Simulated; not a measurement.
# Co2CrGa, r2SCAN: a self-consistent calculation at fixed positions

Program: an electronic-structure code (development build), plane waves with its own PAW datasets. The cell is strained, with displaced atoms. It was generated, and needn't be a real material.

## Input

Lengths are in Å, energies in eV and positions fractional. Keys for the starting density, mixing and convergence are left out.

```yaml
crystal:
  lattice:
    - [0.036117, 2.855697, 2.942015]
    - [2.92132, 0.031302, 2.94683]
    - [2.962064, 2.901256, -0.009442]
  atoms:
    - { symbol: Co, position: [0.231118, 0.305454, 0.22066] }
    - { symbol: Co, position: [0.798183, 0.721529, 0.778321] }
    - { symbol: Cr, position: [0.945962, 0.989698, 0.069553] }
    - { symbol: Ga, position: [0.414346, 0.534512, 0.557321] }
kpoints:
  mp_grid: { grid: [5, 5, 5], shift: [0.0, 0.5, 0.5] }
magnetization:
  spin_polarized: false
scf:
  occupations: { method: fermi_dirac }
  lower_state_search: "off"
hamiltonian:
  pseudopotentials: { kind: paw }
  xc: r2scan
basis:
  ecutwfc: 500
```

## Result

- Free energy: -17434.0949 eV per cell, -4358.5237 eV per atom (its zero depends on the PAW datasets)
- Energy extrapolated to zero smearing: -17433.9915 eV per cell
- Valence electrons: 61
- k-points at the start of the run: 63
- Spin: not polarised

Electrons near each atom are the smooth valence density's integral over a sphere (radii in Å: Co 1.39, Cr 1.40, Ga 1.40). The spheres may overlap, only waves up to 11 Å⁻¹ are summed, and the values aren't ionic charges.

| Atom | Electrons |
|---|---|
| Co 1 | 17.04 |
| Co 2 | 17.17 |
| Cr 3 | 13.57 |
| Ga 4 | 12.72 |

Long-wave Fourier components of the smooth valence density, as the integral over the cell of the density times exp(-iG·r), in electrons:

| h k l | d, Å | Re | Im |
|---|---|---|---|
| 0 0 1 | 3.399 | 4.93 | -0.84 |
| 1 1 1 | 3.384 | -3.01 | 0.64 |
| 0 1 0 | 3.335 | -6.37 | 3.33 |
| 1 0 0 | 3.327 | 6.76 | -2.11 |
| 1 1 0 | 2.949 | -7.60 | 11.0 |
| 0 1 1 | 2.923 | -8.72 | -6.30 |
| 1 0 1 | 2.862 | -4.96 | 2.73 |
| 1 0 -1 | 2.078 | 28.9 | 8.42 |
| 1 2 1 | 2.075 | 32.5 | -6.57 |
| 1 1 2 | 2.073 | 31.1 | -9.02 |
| 0 1 -1 | 2.059 | 30.5 | 2.70 |
| 2 1 1 | 2.049 | 30.3 | 0.55 |
| 1 -1 0 | 2.018 | 28.5 | 6.44 |
| 1 1 -1 | 1.780 | -4.99 | 1.04 |

This state isn't known to be the ground state. Spin polarisation was switched off, and a magnetic state may lie much lower.
